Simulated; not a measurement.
# Rh4Pr2, a composed functional: a self-consistent calculation at fixed positions

Program: an electronic-structure code (development build), plane waves with its own PAW datasets. The cell matches entry 1538206 of the Crystallography Open Database, at 1.042 times its volume per atom.

## Input

Lengths are in Å, energies in eV and positions fractional. Keys for the starting density, mixing and convergence are left out.

```yaml
crystal:
  lattice:
    - [0.0, 3.843104, 3.843104]
    - [3.843104, 0.0, 3.843104]
    - [3.843104, 3.843104, 0.0]
  atoms:
    - { symbol: Rh, position: [0.625, 0.625, 0.625] }
    - { symbol: Rh, position: [0.125, 0.625, 0.625] }
    - { symbol: Rh, position: [0.625, 0.625, 0.125] }
    - { symbol: Rh, position: [0.625, 0.125, 0.625] }
    - { symbol: Pr, position: [0.0, 0.0, 0.0] }
    - { symbol: Pr, position: [0.25, 0.25, 0.25] }
kpoints:
  mp_grid: { grid: [4, 4, 4], shift: [0.0, 0.0, 0.0] }
magnetization:
  spin_polarized: false
scf:
  occupations: { method: methfessel_paxton, width: 0.1594 }
  lower_state_search: "off"
hamiltonian:
  pseudopotentials: { kind: paw }
  xc: { exchange: rpw86, correlation: none }
basis:
  ecutwfc: 420
```

## Result

- Free energy: -39336.0524 eV per cell, -6556.0087 eV per atom (its zero depends on the PAW datasets)
- Energy extrapolated to zero smearing: -39336.0520 eV per cell
- Valence electrons: 94
- k-points at the start of the run: 8
- Spin: not polarised

Electrons near each atom are the smooth valence density's integral over a sphere (radii in Å: Rh 1.40, Pr 1.40). The spheres may overlap, only waves up to 11 Å⁻¹ are summed, and the values aren't ionic charges.

| Atom | Electrons |
|---|---|
| Rh 1 | 16.32 |
| Rh 2 | 16.32 |
| Rh 3 | 16.32 |
| Rh 4 | 16.32 |
| Pr 5 | 10.53 |
| Pr 6 | 10.53 |

Long-wave Fourier components of the smooth valence density, as its integral over the cell times exp(-iG·r), in electrons:

| h k l | d, Å | Re | Im |
|---|---|---|---|
| 1 1 1 | 4.438 | -10.8 | -10.8 |
| 0 0 1 | 4.438 | -10.8 | 10.8 |
| 0 1 0 | 4.438 | -10.8 | 10.8 |
| 1 0 0 | 4.438 | -10.8 | 10.8 |
| 0 1 -1 | 2.717 | 9.43 | 0.00 |
| 1 0 -1 | 2.717 | 9.43 | 0.00 |
| 1 1 2 | 2.717 | 9.43 | 0.00 |
| 1 2 1 | 2.717 | 9.43 | 0.00 |
| 1 -1 0 | 2.717 | 9.43 | 0.00 |
| 2 1 1 | 2.717 | 9.43 | 0.00 |
| 0 1 2 | 2.317 | 15.1 | 15.1 |
| 0 2 1 | 2.317 | 15.1 | 15.1 |
| 1 0 2 | 2.317 | 15.1 | 15.1 |
| 1 2 2 | 2.317 | 15.1 | -15.1 |

This state isn't known to be the ground state.
